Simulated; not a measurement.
# W2Cd2O8, r2SCAN: a self-consistent calculation at fixed positions

Program: an electronic-structure code (development build), plane waves with its own PAW datasets. The cell is a known structure type with other elements put in, then strained and with its atoms displaced. It was generated, and needn't be a real material.

## Input

Lengths are in Å, energies in eV and positions fractional. Keys for the starting density, mixing and convergence are left out.

```yaml
crystal:
  lattice:
    - [5.028714, -0.001124, 0.002595]
    - [-0.001371, 6.118714, -0.001054]
    - [-0.053986, -0.000896, 5.298238]
  atoms:
    - { symbol: W, position: [0.98296, 0.197613, 0.241574] }
    - { symbol: W, position: [0.007173, 0.803098, 0.758141] }
    - { symbol: Cd, position: [0.510542, 0.709101, 0.240882] }
    - { symbol: Cd, position: [0.483633, 0.333612, 0.771884] }
    - { symbol: O, position: [0.185058, 0.106776, 0.955514] }
    - { symbol: O, position: [0.747253, 0.123884, 0.545782] }
    - { symbol: O, position: [0.778376, 0.901778, 0.047511] }
    - { symbol: O, position: [0.213279, 0.888936, 0.426624] }
    - { symbol: O, position: [0.21376, 0.368349, 0.41138] }
    - { symbol: O, position: [0.725201, 0.390211, 0.082926] }
    - { symbol: O, position: [0.754872, 0.607855, 0.585349] }
    - { symbol: O, position: [0.250675, 0.618091, 0.881713] }
kpoints:
  mp_grid: { grid: [4, 3, 4], shift: [0.5, 0.5, 0.5] }
magnetization:
  spin_polarized: false
scf:
  occupations: { method: fermi_dirac, width: 0.0271 }
  lower_state_search: "off"
hamiltonian:
  pseudopotentials: { kind: paw }
  xc: r2scan
basis:
  ecutwfc: 500
```

## Result

- Free energy: -41880.1857 eV per cell, -3490.0155 eV per atom (its zero depends on the PAW datasets)
- Energy extrapolated to zero smearing: -41880.1857 eV per cell
- Valence electrons: 116
- k-points at the start of the run: 24
- Spin: not polarised

Electrons near each atom are the smooth valence density's integral over a sphere (radii in Å: W 1.40, Cd 1.40, O 0.95). The spheres may overlap, only waves up to 11 Å⁻¹ are summed, and the values aren't ionic charges.

| Atom | Electrons |
|---|---|
| W 1 | 12.84 |
| W 2 | 12.61 |
| Cd 3 | 18.74 |
| Cd 4 | 18.79 |
| O 5 | 5.72 |
| O 6 | 5.61 |
| O 7 | 5.71 |
| O 8 | 5.62 |
| O 9 | 5.72 |
| O 10 | 5.71 |
| O 11 | 5.63 |
| O 12 | 5.78 |

Long-wave Fourier components of the smooth valence density, as its integral over the cell times exp(-iG·r), in electrons:

| h k l | d, Å | Re | Im |
|---|---|---|---|
| 0 1 0 | 6.119 | -5.31 | 0.75 |
| 0 0 1 | 5.298 | 4.10 | -0.27 |
| 1 0 0 | 5.029 | -8.06 | 0.75 |
| 0 1 -1 | 4.006 | -7.95 | 4.81 |
| 0 1 1 | 4.005 | 7.92 | -5.97 |
| 1 -1 0 | 3.886 | 20.4 | 1.95 |
| 1 1 0 | 3.884 | 19.8 | -1.58 |
| 1 0 -1 | 3.665 | -5.60 | 0.39 |
| 1 0 1 | 3.630 | 1.60 | -0.01 |
| 1 -1 -1 | 3.144 | -32.0 | -3.59 |
| 1 1 -1 | 3.144 | 43.3 | -2.25 |
| 1 -1 1 | 3.123 | 41.4 | 3.15 |
| 1 1 1 | 3.121 | -36.8 | 3.91 |
| 0 2 0 | 3.059 | -24.9 | 4.99 |

This state isn't known to be the ground state.
